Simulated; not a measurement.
# Ga2Na2P4K4, BLYP: a self-consistent calculation at fixed positions

Program: an electronic-structure code (development build), plane waves with its own PAW datasets. The cell is disordered. It was generated, and needn't be a real material.

## Input

Lengths are in Å, energies in eV and positions fractional. Keys for the starting density, mixing and convergence are left out.

```yaml
crystal:
  lattice:
    - [7.438997, -1.126097, 0.406864]
    - [0.764627, 6.617904, 0.937836]
    - [0.188087, -0.078878, 6.504634]
  atoms:
    - { symbol: Ga, position: [0.495008, 0.190033, 0.850074] }
    - { symbol: Ga, position: [0.324067, 0.649544, 0.713968] }
    - { symbol: Na, position: [0.154373, 0.319015, 0.082622] }
    - { symbol: Na, position: [0.3555, 0.134993, 0.463377] }
    - { symbol: P, position: [0.761153, 0.658885, 0.031489] }
    - { symbol: P, position: [0.826167, 0.2521, 0.791918] }
    - { symbol: P, position: [0.041091, 0.584144, 0.355635] }
    - { symbol: P, position: [0.119352, 0.370321, 0.657729] }
    - { symbol: K, position: [0.759914, 0.07012, 0.23053] }
    - { symbol: K, position: [0.370077, 0.79285, 0.133153] }
    - { symbol: K, position: [0.981374, 0.876269, 0.669012] }
    - { symbol: K, position: [0.652116, 0.513785, 0.47435] }
kpoints:
  mp_grid: { grid: [3, 3, 3], shift: [0.0, 0.0, 0.5] }
magnetization:
  spin_polarized: false
scf:
  occupations: { method: fermi_dirac }
  lower_state_search: "off"
hamiltonian:
  pseudopotentials: { kind: paw }
  xc: blyp
basis:
  ecutwfc: 420
```

## Result

- Free energy: -19775.6909 eV per cell, -1647.9742 eV per atom (its zero depends on the PAW datasets)
- Energy extrapolated to zero smearing: -19775.5611 eV per cell
- Valence electrons: 100
- k-points at the start of the run: 14
- Spin: not polarised

Electrons near each atom are the smooth valence density's integral over a sphere (radii in Å: Ga 1.40, Na 1.40, P 1.39, K 1.40). The spheres may overlap, only waves up to 11 Å⁻¹ are summed, and the values aren't ionic charges.

| Atom | Electrons |
|---|---|
| Ga 1 | 11.82 |
| Ga 2 | 11.84 |
| Na 3 | 8.33 |
| Na 4 | 8.32 |
| P 5 | 4.12 |
| P 6 | 4.39 |
| P 7 | 4.31 |
| P 8 | 4.48 |
| K 9 | 7.88 |
| K 10 | 7.93 |
| K 11 | 7.93 |
| K 12 | 7.97 |

Long-wave Fourier components of the smooth valence density, as its integral over the cell times exp(-iG·r), in electrons:

| h k l | d, Å | Re | Im |
|---|---|---|---|
| 1 0 0 | 7.502 | -9.92 | -10.9 |
| 0 1 0 | 6.665 | -2.75 | -6.27 |
| 0 0 1 | 6.427 | -1.23 | 10.8 |
| 1 0 1 | 5.110 | 5.20 | -4.02 |
| 1 -1 0 | 5.081 | -6.06 | 0.51 |
| 0 1 1 | 4.970 | 4.13 | -8.91 |
| 1 1 0 | 4.889 | -0.14 | 8.76 |
| 1 0 -1 | 4.680 | -9.74 | 4.45 |
| 0 1 -1 | 4.345 | 3.51 | -1.44 |
| 1 1 1 | 4.221 | -16.6 | 13.6 |
| 1 -1 -1 | 4.069 | -12.3 | 11.9 |
| 1 -1 1 | 3.907 | 0.26 | 11.2 |
| 2 0 0 | 3.751 | -4.59 | 10.2 |
| 1 1 -1 | 3.628 | 5.35 | -9.12 |

This state isn't known to be the ground state.
